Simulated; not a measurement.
# Sb6Zn6Pr2, PBE: a self-consistent calculation at fixed positions

Program: an electronic-structure code (development build), plane waves with its own PAW datasets. The cell is a known structure type with other elements put in, at an estimated volume. It was generated, and needn't be a real material.

## Input

Lengths are in Å, energies in eV and positions fractional. Keys for the starting density, mixing and convergence are left out.

```yaml
crystal:
  lattice:
    - [2.179702, 3.775354, 0.0]
    - [-2.179702, 3.775354, 0.0]
    - [0.0, 0.0, 21.529281]
  atoms:
    - { symbol: Sb, position: [0.3333, 0.3334, 0.587] }
    - { symbol: Sb, position: [0.6666, 0.6667, 0.087] }
    - { symbol: Sb, position: [0.3333, 0.3334, 0.913] }
    - { symbol: Sb, position: [0.6667, 0.6667, 0.413] }
    - { symbol: Zn, position: [0.3333, 0.3334, 0.1312] }
    - { symbol: Zn, position: [0.6666, 0.6667, 0.6312] }
    - { symbol: Zn, position: [0.3333, 0.3334, 0.3688] }
    - { symbol: Zn, position: [0.6667, 0.6667, 0.8688] }
    - { symbol: Zn, position: [0.3333, 0.3334, 0.75] }
    - { symbol: Zn, position: [0.6666, 0.6667, 0.25] }
    - { symbol: Sb, position: [0.3333, 0.3334, 0.25] }
    - { symbol: Sb, position: [0.6666, 0.6667, 0.75] }
    - { symbol: Pr, position: [0.0, 0.0, 0.0] }
    - { symbol: Pr, position: [0.0, 0.0, 0.5] }
kpoints:
  mp_grid: { grid: [5, 5, 1], shift: [0.0, 0.0, 0.0] }
magnetization:
  spin_polarized: false
scf:
  occupations: { method: fermi_dirac }
  lower_state_search: "off"
hamiltonian:
  pseudopotentials: { kind: paw }
  xc: pbe
basis:
  ecutwfc: 420
```

## Result

- Free energy: -72693.0820 eV per cell, -5192.3630 eV per atom (its zero depends on the PAW datasets)
- Energy extrapolated to zero smearing: -72692.5770 eV per cell
- Valence electrons: 188
- k-points at the start of the run: 13
- Spin: not polarised

Electrons near each atom are the smooth valence density's integral over a sphere (radii in Å: Sb 1.40, Zn 1.40, Pr 1.40). The spheres may overlap, only waves up to 11 Å⁻¹ are summed, and the values aren't ionic charges.

| Atom | Electrons |
|---|---|
| Sb 1 | 13.31 |
| Sb 2 | 13.31 |
| Sb 3 | 13.31 |
| Sb 4 | 13.31 |
| Zn 5 | 11.27 |
| Zn 6 | 11.27 |
| Zn 7 | 11.27 |
| Zn 8 | 11.27 |
| Zn 9 | 11.37 |
| Zn 10 | 11.37 |
| Sb 11 | 13.43 |
| Sb 12 | 13.43 |
| Pr 13 | 10.47 |
| Pr 14 | 10.47 |

Long-wave Fourier components of the smooth valence density, as its integral over the cell times exp(-iG·r), in electrons:

| h k l | d, Å | Re | Im |
|---|---|---|---|
| 0 0 2 | 10.765 | -5.10 | 0.00 |
| 0 0 4 | 5.382 | -5.02 | 0.00 |
| 1 0 0 | 3.775 | -45.1 | -0.01 |
| 0 1 0 | 3.775 | -45.1 | 0.02 |
| 1 1 0 | 3.775 | -45.1 | 0.01 |
| 1 0 1 | 3.719 | -6.84 | 0.00 |
| 1 0 -1 | 3.719 | 6.84 | 0.00 |
| 0 1 1 | 3.719 | -6.84 | 0.00 |
| 0 1 -1 | 3.719 | 6.84 | 0.00 |
| 1 1 1 | 3.719 | 6.84 | 0.00 |
| 1 1 -1 | 3.719 | -6.84 | 0.00 |
| 0 0 6 | 3.588 | -56.6 | 0.00 |
| 0 1 2 | 3.563 | 25.1 | 0.00 |
| 0 1 -2 | 3.563 | 25.1 | 0.00 |

This state isn't known to be the ground state.
